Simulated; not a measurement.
# Si2Y2Ru2, a composed functional: a self-consistent calculation at fixed positions

Program: an electronic-structure code (development build), plane waves with its own PAW datasets. The cell is a known structure type with other elements put in, then strained and with its atoms displaced. It was generated, and needn't be a real material.

## Input

Lengths are in Å, energies in eV and positions fractional. Keys for the starting density, mixing and convergence are left out.

```yaml
crystal:
  lattice:
    - [4.182356, -0.143706, -0.050819]
    - [-2.215631, 3.673415, 0.053387]
    - [-0.089431, 0.056851, 7.363665]
  atoms:
    - { symbol: Si, position: [0.388778, 0.717025, 0.775186] }
    - { symbol: Si, position: [0.649578, 0.25945, 0.320091] }
    - { symbol: "Y", position: [0.983931, 0.027321, 0.033244] }
    - { symbol: "Y", position: [0.069585, 0.003564, 0.506793] }
    - { symbol: Ru, position: [0.360183, 0.696408, 0.215093] }
    - { symbol: Ru, position: [0.591165, 0.293655, 0.751205] }
kpoints:
  mp_grid: { grid: [5, 5, 3], shift: [0.0, 0.0, 0.0] }
magnetization:
  spin_polarized: false
scf:
  occupations: { method: gaussian, width: 0.1104 }
  lower_state_search: "off"
hamiltonian:
  pseudopotentials: { kind: paw }
  xc: { exchange: rpbe, correlation: lda }
basis:
  ecutwfc: 420
```

## Result

- Free energy: -20975.3354 eV per cell, -3495.8892 eV per atom (its zero depends on the PAW datasets)
- Energy extrapolated to zero smearing: -20975.3214 eV per cell
- Valence electrons: 62
- k-points at the start of the run: 38
- Spin: not polarised

Electrons near each atom are the smooth valence density's integral over a sphere (radii in Å: Si 1.40, Y 1.40, Ru 1.40). The spheres may overlap, only waves up to 11 Å⁻¹ are summed, and the values aren't ionic charges.

| Atom | Electrons |
|---|---|
| Si 1 | 3.89 |
| Si 2 | 3.86 |
| Y 3 | 9.12 |
| Y 4 | 9.18 |
| Ru 5 | 15.51 |
| Ru 6 | 15.54 |

Long-wave Fourier components of the smooth valence density, as its integral over the cell times exp(-iG·r), in electrons:

| h k l | d, Å | Re | Im |
|---|---|---|---|
| 0 0 1 | 7.362 | 2.20 | -0.96 |
| 1 -1 0 | 3.722 | 0.77 | -1.64 |
| 0 0 2 | 3.681 | -12.2 | -5.94 |
| 0 1 0 | 3.595 | 5.62 | -1.52 |
| 1 0 0 | 3.507 | -6.84 | -4.30 |
| 1 -1 -1 | 3.360 | -18.3 | 4.89 |
| 1 -1 1 | 3.284 | 16.6 | 8.05 |
| 0 1 1 | 3.249 | 16.0 | 1.47 |
| 0 1 -1 | 3.212 | -17.8 | 2.62 |
| 1 0 -1 | 3.182 | 10.4 | 4.18 |
| 1 0 1 | 3.150 | -12.1 | -2.75 |
| 1 -1 -2 | 2.655 | 11.8 | 1.29 |
| 0 1 2 | 2.590 | 16.6 | -1.19 |
| 1 -1 2 | 2.581 | 18.4 | -0.21 |

This state isn't known to be the ground state.
